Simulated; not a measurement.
# Ba2Cl6Co2, r2SCAN +U: a self-consistent calculation at fixed positions

Program: an electronic-structure code (development build), plane waves with its own PAW datasets. The cell is a slab in vacuum. It was generated, and needn't be a real material.

## Input

Lengths are in Å, energies in eV and positions fractional. Keys for the starting density, mixing and convergence are left out.

```yaml
crystal:
  lattice:
    - [6.9537, 0.0, 0.0]
    - [-3.459608, 5.983167, 0.0]
    - [0.0, 0.0, 16.485959]
  atoms:
    - { symbol: Ba, position: [0.311141, 0.641363, 0.231928], spin: 0.0 }
    - { symbol: Ba, position: [0.675016, 0.3392, 0.049197], spin: 0.0 }
    - { symbol: Cl, position: [0.16296, 0.823787, 0.039182], spin: 0.0 }
    - { symbol: Cl, position: [0.350208, 0.188457, 0.215256], spin: 0.0 }
    - { symbol: Cl, position: [0.176777, 0.333061, 0.038762], spin: 0.0 }
    - { symbol: Cl, position: [0.810579, 0.139506, 0.209353], spin: 0.0 }
    - { symbol: Cl, position: [0.662015, 0.824987, 0.056662], spin: 0.0 }
    - { symbol: Cl, position: [0.823229, 0.648092, 0.215044], spin: 0.0 }
    - { symbol: Co, position: [0.954594, 0.98018, 0.306429], spin: 3.0 }
    - { symbol: Co, position: [0.035971, 0.037243, 0.113596], spin: -3.0 }
kpoints:
  mp_grid: { grid: [3, 3, 1], shift: [0.5, 0.5, 0.0] }
magnetization:
  spin_polarized: true
scf:
  occupations: { method: gaussian, width: 0.0346 }
hamiltonian:
  pseudopotentials: { kind: paw }
  xc: r2scan
  hubbard:
    projectors: all-electron-ortho-atomic
    sites: [{ species: Co, l: d, u_eff: 6.37 }]
basis:
  ecutwfc: 500
```

## Result

- Free energy: -28706.1869 eV per cell, -2870.6187 eV per atom (its zero depends on the PAW datasets)
- Energy extrapolated to zero smearing: -28706.1869 eV per cell
- Valence electrons: 96
- k-points at the start of the run: 5
- Spin: collinear
- Total spin moment of the cell: about 0.0 μB

Electrons near each atom are the smooth valence density's integral over a sphere (radii in Å: Ba 1.40, Cl 1.28, Co 1.39). The spheres may overlap, only waves up to 11 Å⁻¹ are summed, and the values aren't ionic charges. The spin moments are the program's own, from other spheres that don't overlap.

| Atom | Electrons | Spin moment, μB |
|---|---|---|
| Ba 1 | 7.22 | 0.02 |
| Ba 2 | 7.24 | 0.01 |
| Cl 3 | 6.25 | -0.02 |
| Cl 4 | 6.24 | 0.00 |
| Cl 5 | 6.32 | -0.03 |
| Cl 6 | 6.28 | 0.01 |
| Cl 7 | 6.25 | -0.03 |
| Cl 8 | 6.25 | 0.01 |
| Co 9 | 16.07 | 1.95 |
| Co 10 | 16.14 | -2.66 |

Long-wave Fourier components of the smooth valence density, as its integral over the cell times exp(-iG·r), in electrons:

| h k l | d, Å | Re | Im |
|---|---|---|---|
| 0 0 1 | 16.486 | 41.3 | -64.8 |
| 0 0 2 | 8.243 | -12.2 | -31.0 |
| 1 0 0 | 6.020 | 28.3 | 1.47 |
| 1 -1 0 | 6.005 | 30.2 | 2.59 |
| 0 1 0 | 5.983 | 27.3 | -1.89 |
| 1 0 1 | 5.655 | 8.39 | -24.7 |
| 1 0 -1 | 5.655 | 3.06 | 18.7 |
| 1 -1 1 | 5.642 | 9.09 | -25.7 |
| 1 -1 -1 | 5.642 | 2.89 | 22.1 |
| 0 1 1 | 5.624 | 4.39 | -26.1 |
| 0 1 -1 | 5.624 | 5.12 | 17.7 |
| 0 0 3 | 5.495 | 7.34 | -4.07 |
| 1 0 2 | 4.861 | -10.3 | -7.43 |
| 1 0 -2 | 4.861 | -4.53 | 0.13 |

This state isn't known to be the ground state.
